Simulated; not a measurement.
# LuI6, r2SCAN with spin-orbit coupling: a self-consistent calculation at fixed positions

Program: an electronic-structure code (development build), plane waves with its own PAW datasets. The cell is a crystal's, with a point defect. It was generated, and needn't be a real material.

## Input

Lengths are in Å, energies in eV and positions fractional. Keys for the starting density, mixing and convergence are left out.

```yaml
crystal:
  lattice:
    - [5.158922, -0.04922, -5.188711]
    - [-0.023253, 5.199984, 0.025967]
    - [5.188918, 0.002714, 5.218707]
  atoms:
    - { symbol: Lu, position: [0.497641, 0.988146, 0.473854] }
    - { symbol: I, position: [0.242806, 0.506563, 0.747269] }
    - { symbol: I, position: [0.742149, 0.489158, 0.268722] }
    - { symbol: I, position: [0.024725, 0.996507, 0.503396] }
    - { symbol: I, position: [0.517889, 0.986232, 0.989665] }
    - { symbol: I, position: [0.263466, 0.503053, 0.253243] }
    - { symbol: I, position: [0.76599, 0.471198, 0.770415] }
kpoints:
  mp_grid: { grid: [3, 4, 3], shift: [0.5, 0.5, 0.5] }
magnetization:
  noncollinear: true
  spin_orbit: true
scf:
  occupations: { method: fermi_dirac }
hamiltonian:
  pseudopotentials: { kind: paw_fr }
  xc: r2scan
total_charge: 2
basis:
  ecutwfc: 500
```

## Result

- Free energy: -59828.3883 eV per cell, -8546.9126 eV per atom (its zero depends on the PAW datasets)
- Energy extrapolated to zero smearing: -59828.2438 eV per cell
- Valence electrons: 125
- k-points at the start of the run: 18
- Spin: spinor wavefunctions, with every site's spin moment under 0.01 μB

Electrons near each atom are the smooth valence density's integral over a sphere (radii in Å: Lu 1.40, I 1.40). The spheres may overlap, only waves up to 11 Å⁻¹ are summed, and the values aren't ionic charges.

| Atom | Electrons |
|---|---|
| Lu 1 | 22.30 |
| I 2 | 14.82 |
| I 3 | 14.86 |
| I 4 | 14.85 |
| I 5 | 14.84 |
| I 6 | 14.86 |
| I 7 | 14.82 |

Long-wave Fourier components of the smooth valence density, as its integral over the cell times exp(-iG·r), in electrons:

| h k l | d, Å | Re | Im |
|---|---|---|---|
| 0 0 1 | 7.359 | -22.8 | -2.46 |
| 1 0 0 | 7.316 | -22.5 | -1.03 |
| 1 0 -1 | 5.203 | -6.40 | -2.06 |
| 0 1 0 | 5.200 | -6.53 | 0.47 |
| 1 0 1 | 5.174 | -6.37 | 11.4 |
| 1 -1 0 | 4.265 | -23.6 | 1.82 |
| 0 1 1 | 4.248 | -17.7 | -2.78 |
| 0 1 -1 | 4.245 | -20.3 | 1.09 |
| 1 1 0 | 4.212 | -15.8 | -3.12 |
| 1 -1 -1 | 3.697 | -4.57 | 5.01 |
| 1 -1 1 | 3.684 | -5.28 | 0.61 |
| 0 0 2 | 3.680 | -5.04 | 13.0 |
| 1 1 -1 | 3.660 | -4.69 | 2.10 |
| 2 0 0 | 3.658 | -5.02 | -3.49 |

This state isn't known to be the ground state.
